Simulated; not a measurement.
# Pb7Be4Te, PBE: a self-consistent calculation at fixed positions

Program: an electronic-structure code (development build), plane waves with its own PAW datasets. The cell is a known structure type with other elements put in, then strained and with its atoms displaced. It was generated, and needn't be a real material.

## Input

Lengths are in Å, energies in eV and positions fractional. Keys for the starting density, mixing and convergence are left out.

```yaml
crystal:
  lattice:
    - [0.043164, 4.971117, 5.006988]
    - [5.002511, 0.049445, 5.000708]
    - [4.958182, 4.920508, 0.093773]
  atoms:
    - { symbol: Pb, position: [0.740615, 0.749982, 0.754906] }
    - { symbol: Pb, position: [0.744932, 0.282135, 0.263211] }
    - { symbol: Pb, position: [0.768897, 0.25843, 0.729481] }
    - { symbol: Pb, position: [0.248801, 0.751877, 0.735024] }
    - { symbol: Pb, position: [0.250045, 0.75979, 0.251534] }
    - { symbol: Pb, position: [0.744944, 0.748016, 0.244418] }
    - { symbol: Pb, position: [0.250901, 0.259659, 0.769685] }
    - { symbol: Be, position: [0.622192, 0.619363, 0.637414] }
    - { symbol: Be, position: [0.090031, 0.626242, 0.643678] }
    - { symbol: Be, position: [0.630463, 0.617884, 0.108431] }
    - { symbol: Be, position: [0.633018, 0.106174, 0.638576] }
    - { symbol: Te, position: [0.020104, 0.993419, 0.991001] }
kpoints:
  mp_grid: { grid: [3, 3, 3], shift: [0.5, 0.0, 0.0] }
magnetization:
  spin_polarized: false
scf:
  occupations: { method: fermi_dirac }
  lower_state_search: "off"
hamiltonian:
  pseudopotentials: { kind: paw }
  xc: pbe
basis:
  ecutwfc: 420
```

## Result

- Free energy: -90670.1200 eV per cell, -7555.8433 eV per atom (its zero depends on the PAW datasets)
- Energy extrapolated to zero smearing: -90670.0364 eV per cell
- Valence electrons: 122
- k-points at the start of the run: 14
- Spin: not polarised

Electrons near each atom are the smooth valence density's integral over a sphere (radii in Å: Pb 1.40, Be 1.31, Te 1.40). The spheres may overlap, only waves up to 11 Å⁻¹ are summed, and the values aren't ionic charges.

| Atom | Electrons |
|---|---|
| Pb 1 | 12.82 |
| Pb 2 | 12.51 |
| Pb 3 | 12.51 |
| Pb 4 | 12.52 |
| Pb 5 | 12.53 |
| Pb 6 | 12.41 |
| Pb 7 | 12.53 |
| Be 8 | 3.18 |
| Be 9 | 3.29 |
| Be 10 | 3.68 |
| Be 11 | 3.17 |
| Te 12 | 14.96 |

Long-wave Fourier components of the smooth valence density, as its integral over the cell times exp(-iG·r), in electrons:

| h k l | d, Å | Re | Im |
|---|---|---|---|
| 1 1 1 | 5.782 | 4.49 | -13.8 |
| 1 0 0 | 5.716 | 11.4 | 12.2 |
| 0 1 0 | 5.705 | 8.38 | 14.5 |
| 0 0 1 | 5.638 | 10.2 | 14.6 |
| 0 1 1 | 4.958 | 23.1 | 2.29 |
| 1 1 0 | 4.956 | 22.8 | -5.91 |
| 1 0 1 | 4.920 | 22.7 | -1.31 |
| 1 2 1 | 3.536 | 3.00 | 3.05 |
| 2 1 1 | 3.527 | 1.88 | 0.53 |
| 1 -1 0 | 3.493 | 2.05 | -2.89 |
| 1 1 2 | 3.492 | 2.08 | -0.41 |
| 1 0 -1 | 3.474 | 1.59 | -4.46 |
| 0 1 -1 | 3.457 | 1.96 | -0.10 |
| 2 2 1 | 3.018 | 9.51 | 5.85 |

This state isn't known to be the ground state.
